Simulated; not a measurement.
# CsZn4As3, PBE: a self-consistent calculation at fixed positions

Program: an electronic-structure code (development build), plane waves with its own PAW datasets. The cell is strained, with displaced atoms. It was generated, and needn't be a real material.

## Input

Lengths are in Å, energies in eV and positions fractional. Keys for the starting density, mixing and convergence are left out.

```yaml
crystal:
  lattice:
    - [4.26315, 0.054689, 0.025203]
    - [0.054689, 4.100649, -0.049994]
    - [0.063754, -0.126466, 10.661015]
  atoms:
    - { symbol: Cs, position: [0.959015, 0.984409, 0.510203] }
    - { symbol: Zn, position: [0.982938, 0.523677, 0.163373] }
    - { symbol: Zn, position: [0.425958, 0.98292, 0.163272] }
    - { symbol: Zn, position: [0.979525, 0.491895, 0.869421] }
    - { symbol: Zn, position: [0.579652, 0.017175, 0.852897] }
    - { symbol: As, position: [0.582843, 0.514522, 0.316762] }
    - { symbol: As, position: [0.432381, 0.517619, 0.709311] }
    - { symbol: As, position: [0.009764, 0.01776, 0.979937] }
kpoints:
  mp_grid: { grid: [4, 5, 2], shift: [0.5, 0.5, 0.5] }
magnetization:
  spin_polarized: false
scf:
  occupations: { method: fermi_dirac }
  lower_state_search: "off"
hamiltonian:
  pseudopotentials: { kind: paw }
  xc: pbe
basis:
  ecutwfc: 420
```

## Result

- Free energy: -33515.9473 eV per cell, -4189.4934 eV per atom (its zero depends on the PAW datasets)
- Energy extrapolated to zero smearing: -33515.9357 eV per cell
- Valence electrons: 102
- k-points at the start of the run: 20
- Spin: not polarised

Electrons near each atom are the smooth valence density's integral over a sphere (radii in Å: Cs 1.40, Zn 1.40, As 1.40). The spheres may overlap, only waves up to 11 Å⁻¹ are summed, and the values aren't ionic charges.

| Atom | Electrons |
|---|---|
| Cs 1 | 6.72 |
| Zn 2 | 11.17 |
| Zn 3 | 11.06 |
| Zn 4 | 11.45 |
| Zn 5 | 11.36 |
| As 6 | 14.00 |
| As 7 | 13.99 |
| As 8 | 14.32 |

Long-wave Fourier components of the smooth valence density, as its integral over the cell times exp(-iG·r), in electrons:

| h k l | d, Å | Re | Im |
|---|---|---|---|
| 0 0 1 | 10.658 | 23.5 | 1.06 |
| 0 0 2 | 5.329 | -14.9 | 7.74 |
| 1 0 0 | 4.262 | -2.64 | 4.20 |
| 0 1 0 | 4.099 | -7.17 | 2.49 |
| 1 0 1 | 3.974 | 18.7 | -1.03 |
| 1 0 -1 | 3.940 | 13.2 | -1.23 |
| 0 1 -1 | 3.857 | 10.8 | -3.83 |
| 0 1 1 | 3.795 | 16.9 | -0.52 |
| 0 0 3 | 3.553 | -9.06 | 8.20 |
| 1 0 2 | 3.349 | 16.1 | 1.32 |
| 1 0 -2 | 3.308 | 43.3 | 0.10 |
| 0 1 -2 | 3.288 | 24.8 | -2.33 |
| 0 1 2 | 3.211 | 31.3 | -4.09 |
| 1 1 0 | 2.994 | -0.07 | -4.27 |

This state isn't known to be the ground state.
